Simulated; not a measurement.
# AgS2Cu, a composed functional: a self-consistent calculation at fixed positions

Program: an electronic-structure code (development build), plane waves with its own PAW datasets. The cell is a known structure type with other elements put in, at an estimated volume. It was generated, and needn't be a real material.

## Input

Lengths are in Å, energies in eV and positions fractional. Keys for the starting density, mixing and convergence are left out.

```yaml
crystal:
  lattice:
    - [1.773446, 3.071697, 0.0]
    - [-1.773446, 3.071697, 0.0]
    - [0.0, -2.047798, 6.957481]
  atoms:
    - { symbol: Ag, position: [0.0, 0.0, 0.0] }
    - { symbol: S, position: [0.142, 0.142, 0.426] }
    - { symbol: S, position: [0.26, 0.26, 0.78] }
    - { symbol: Cu, position: [0.858, 0.858, 0.574], spin: 1.0 }
kpoints:
  mp_grid: { grid: [6, 6, 3], shift: [0, 0, 0] }
magnetization:
  spin_polarized: true
scf:
  occupations: { method: fermi_dirac, width: 0.0432 }
hamiltonian:
  pseudopotentials: { kind: paw }
  xc:
    exchange: pbe
    correlation: pbe
    exx: { coeff: 0.493, omega: 0.242 }
basis:
  ecutwfc: 420
```

## Result

- Free energy: -16025.0853 eV per cell, -4006.2713 eV per atom (its zero depends on the PAW datasets)
- Energy extrapolated to zero smearing: -16025.0829 eV per cell
- Valence electrons: 50
- k-points at the start of the run: 34
- Spin: collinear
- Total spin moment of the cell: about 0.6 μB

Electrons near each atom are the smooth valence density's integral over a sphere (radii in Å: Ag 1.40, S 1.32, Cu 1.40). The spheres may overlap, only waves up to 11 Å⁻¹ are summed, and the values aren't ionic charges. The spin moments are the program's own, from other spheres that don't overlap.

| Atom | Electrons | Spin moment, μB |
|---|---|---|
| Ag 1 | 17.97 | 0.02 |
| S 2 | 5.29 | 0.21 |
| S 3 | 5.39 | 0.15 |
| Cu 4 | 18.87 | 0.20 |

Long-wave Fourier components of the smooth valence density, as its integral over the cell times exp(-iG·r), in electrons:

| h k l | d, Å | Re | Im |
|---|---|---|---|
| 0 0 1 | 6.957 | -2.28 | 10.8 |
| 0 0 2 | 3.479 | 22.1 | -8.44 |
| 1 1 -1 | 3.039 | 23.5 | -6.87 |
| 0 1 0 | 3.039 | 23.5 | 6.87 |
| 1 0 0 | 3.039 | 23.5 | 6.87 |
| 1 1 0 | 2.947 | 6.48 | 12.1 |
| 0 1 -1 | 2.947 | 6.49 | -12.1 |
| 1 0 -1 | 2.947 | 6.49 | -12.1 |
| 0 1 1 | 2.647 | -0.89 | -5.39 |
| 1 0 1 | 2.647 | -0.89 | -5.39 |
| 1 1 -2 | 2.647 | -0.90 | 5.39 |
| 0 1 -2 | 2.474 | 6.61 | 12.8 |
| 1 0 -2 | 2.474 | 6.61 | 12.8 |
| 1 1 1 | 2.474 | 6.61 | -12.8 |

A later search on this cell and these settings reached a state 12 meV per atom lower, so the state above isn't the ground state.
